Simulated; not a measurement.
# PaO2, PBE: a self-consistent calculation at fixed positions

Program: an electronic-structure code (development build), plane waves with its own PAW datasets. The cell matches entry 1539308 of the Crystallography Open Database, at 0.982 times its volume per atom.

## Input

Lengths are in Å, energies in eV and positions fractional. Keys for the starting density, mixing and convergence are left out.

```yaml
crystal:
  lattice:
    - [0.0, 2.742679, 2.742679]
    - [2.742679, 0.0, 2.742679]
    - [2.742679, 2.742679, 0.0]
  atoms:
    - { symbol: Pa, position: [0.0, 0.0, 0.0] }
    - { symbol: O, position: [0.25, 0.25, 0.25] }
    - { symbol: O, position: [0.75, 0.75, 0.75] }
kpoints:
  mp_grid: { grid: [6, 6, 6], shift: [0.0, 0.0, 0.0] }
magnetization:
  spin_polarized: false
scf:
  occupations: { method: fermi_dirac }
  lower_state_search: "off"
hamiltonian:
  pseudopotentials: { kind: paw }
  xc: pbe
basis:
  ecutwfc: 420
```

## Result

- Free energy: -14788.4563 eV per cell, -4929.4854 eV per atom (its zero depends on the PAW datasets)
- Energy extrapolated to zero smearing: -14788.3997 eV per cell
- Valence electrons: 25
- k-points at the start of the run: 16
- Spin: not polarised

Electrons near each atom are the smooth valence density's integral over a sphere (radii in Å: Pa 1.40, O 0.95). The spheres may overlap, only waves up to 11 Å⁻¹ are summed, and the values aren't ionic charges.

| Atom | Electrons |
|---|---|
| Pa 1 | 9.79 |
| O 2 | 5.74 |
| O 3 | 5.74 |

Long-wave Fourier components of the smooth valence density, as its integral over the cell times exp(-iG·r), in electrons:

| h k l | d, Å | Re | Im |
|---|---|---|---|
| 0 0 1 | 3.167 | 5.22 | 0.00 |
| 0 1 0 | 3.167 | 5.22 | 0.00 |
| 1 0 0 | 3.167 | 5.22 | 0.00 |
| 1 1 1 | 3.167 | 5.22 | 0.00 |
| 0 1 1 | 2.743 | -4.46 | 0.00 |
| 1 0 1 | 2.743 | -4.46 | 0.00 |
| 1 1 0 | 2.743 | -4.46 | 0.00 |
| 0 1 -1 | 1.939 | 7.34 | 0.00 |
| 1 0 -1 | 1.939 | 7.34 | 0.00 |
| 1 1 2 | 1.939 | 7.34 | 0.00 |
| 1 2 1 | 1.939 | 7.34 | 0.00 |
| 1 -1 0 | 1.939 | 7.34 | 0.00 |
| 2 1 1 | 1.939 | 7.34 | 0.00 |
| 0 1 2 | 1.654 | 0.64 | 0.00 |

This state isn't known to be the ground state.
